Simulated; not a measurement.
# Se4TiZr, a composed functional: a self-consistent calculation at fixed positions

Program: an electronic-structure code (development build), plane waves with its own PAW datasets. The cell is strained, with displaced atoms. It was generated, and needn't be a real material.

## Input

Lengths are in Å, energies in eV and positions fractional. Keys for the starting density, mixing and convergence are left out.

```yaml
crystal:
  lattice:
    - [6.181932, 0.03776, 0.04296]
    - [0.022712, 3.776503, -0.014733]
    - [0.043664, -0.024896, 5.99092]
  atoms:
    - { symbol: Se, position: [0.246679, 0.001086, 0.317708] }
    - { symbol: Se, position: [0.751505, 0.991779, 0.671342] }
    - { symbol: Ti, position: [0.015062, 0.981733, 0.010395] }
    - { symbol: Se, position: [0.264259, 0.49517, 0.827743] }
    - { symbol: Se, position: [0.736894, 0.511438, 0.163853] }
    - { symbol: Zr, position: [0.008107, 0.469681, 0.486991] }
kpoints:
  mp_grid: { grid: [3, 5, 3], shift: [0.5, 0.5, 0.5] }
magnetization:
  spin_polarized: false
scf:
  occupations: { method: fermi_dirac }
  lower_state_search: "off"
hamiltonian:
  pseudopotentials: { kind: paw }
  xc: { exchange: r2scan, correlation: pbe }
basis:
  ecutwfc: 500
```

## Result

- Free energy: -28617.4845 eV per cell, -4769.5808 eV per atom (its zero depends on the PAW datasets)
- Energy extrapolated to zero smearing: -28617.4767 eV per cell
- Valence electrons: 88
- k-points at the start of the run: 23
- Spin: not polarised

Electrons near each atom are the smooth valence density's integral over a sphere (radii in Å: Se 1.40, Ti 1.40, Zr 1.40). The spheres may overlap, only waves up to 11 Å⁻¹ are summed, and the values aren't ionic charges.

| Atom | Electrons |
|---|---|
| Se 1 | 15.34 |
| Se 2 | 15.15 |
| Ti 3 | 10.79 |
| Se 4 | 15.13 |
| Se 5 | 15.11 |
| Zr 6 | 10.08 |

Long-wave Fourier components of the smooth valence density, as its integral over the cell times exp(-iG·r), in electrons:

| h k l | d, Å | Re | Im |
|---|---|---|---|
| 1 0 0 | 6.181 | 17.9 | -1.40 |
| 0 0 1 | 5.990 | 1.98 | -1.47 |
| 1 0 1 | 4.333 | -1.25 | -2.20 |
| 1 0 -1 | 4.271 | 0.44 | 0.84 |
| 0 1 0 | 3.776 | 1.17 | 0.63 |
| 1 1 0 | 3.240 | 1.80 | -0.78 |
| 0 1 -1 | 3.206 | -8.01 | 2.77 |
| 1 -1 0 | 3.205 | 5.42 | -0.04 |
| 0 1 1 | 3.183 | -7.28 | 1.40 |
| 2 0 0 | 3.091 | -30.9 | -2.10 |
| 0 0 2 | 2.995 | -11.6 | -1.49 |
| 1 1 1 | 2.850 | -24.6 | -0.29 |
| 1 1 -1 | 2.849 | 50.0 | -0.14 |
| 1 -1 1 | 2.843 | -24.1 | -3.85 |

This state isn't known to be the ground state.
